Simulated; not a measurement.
# FeAsO4, a composed functional: a self-consistent calculation at fixed positions

Program: an electronic-structure code (development build), plane waves with its own PAW datasets. The cell is a known structure type with other elements put in, at an estimated volume. It was generated, and needn't be a real material.

## Input

Lengths are in Å, energies in eV and positions fractional. Keys for the starting density, mixing and convergence are left out.

```yaml
crystal:
  lattice:
    - [-2.42400448, 2.42400448, 3.28477354]
    - [2.42400448, -2.42400448, 3.28477354]
    - [2.42400448, 2.42400448, -3.28477354]
  atoms:
    - { symbol: Fe, position: [0.0, 0.0, 0.0], spin: 4.0 }
    - { symbol: As, position: [0.25, 0.75, 0.5], spin: 0.0 }
    - { symbol: O, position: [0.389, 0.35, 0.503], spin: 0.0 }
    - { symbol: O, position: [0.65, 0.153, 0.039], spin: 0.0 }
    - { symbol: O, position: [0.847, 0.886, 0.497], spin: 0.0 }
    - { symbol: O, position: [0.114, 0.611, 0.961], spin: 0.0 }
kpoints:
  mp_grid: { grid: [5, 5, 5], shift: [0, 0, 0] }
magnetization:
  spin_polarized: true
scf:
  occupations: { method: fermi_dirac }
hamiltonian:
  pseudopotentials: { kind: paw }
  xc: { exchange: pbe, correlation: pbe, exx: { coeff: 0.234 } }
basis:
  ecutwfc: 420
```

## Result

- Free energy: -11598.0513 eV per cell, -1933.0085 eV per atom (its zero depends on the PAW datasets)
- Energy extrapolated to zero smearing: -11598.0512 eV per cell
- Valence electrons: 55
- k-points at the start of the run: 21
- Spin: collinear
- Total spin moment of the cell: about 5.0 μB

Electrons near each atom are the smooth valence density's integral over a sphere (radii in Å: Fe 1.40, As 1.40, O 0.95). The spheres may overlap, only waves up to 11 Å⁻¹ are summed, and the values aren't ionic charges. The spin moments are the program's own, from other spheres that don't overlap.

| Atom | Electrons | Spin moment, μB |
|---|---|---|
| Fe 1 | 16.13 | 3.77 |
| As 2 | 13.93 | 0.00 |
| O 3 | 5.53 | 0.18 |
| O 4 | 5.53 | 0.18 |
| O 5 | 5.53 | 0.18 |
| O 6 | 5.53 | 0.18 |

Long-wave Fourier components of the smooth valence density, as the integral over the cell of the density times exp(-iG·r), in electrons:

| h k l | d, Å | Re | Im |
|---|---|---|---|
| 0 1 0 | 3.901 | 12.3 | 9.48 |
| 0 1 -1 | 3.901 | 12.3 | -9.48 |
| 1 0 0 | 3.901 | 12.3 | -9.48 |
| 1 0 -1 | 3.901 | 12.3 | 9.48 |
| 0 0 1 | 3.428 | 1.21 | 0.00 |
| 1 -1 0 | 3.428 | 1.21 | 0.00 |
| 1 1 -1 | 3.285 | 2.97 | 0.00 |
| 1 -1 1 | 2.424 | 3.66 | 0.00 |
| 1 -1 -1 | 2.424 | 3.66 | 0.00 |
| 0 2 -1 | 2.372 | 18.0 | -14.3 |
| 1 1 0 | 2.372 | 18.0 | 14.3 |
| 1 1 -2 | 2.372 | 18.0 | 14.3 |
| 2 0 -1 | 2.372 | 18.0 | -14.3 |
| 0 1 1 | 2.059 | 6.60 | -8.44 |

This state isn't known to be the ground state. A hybrid can settle in a wrong state on a partly filled d or f shell, so these values are doubtful.
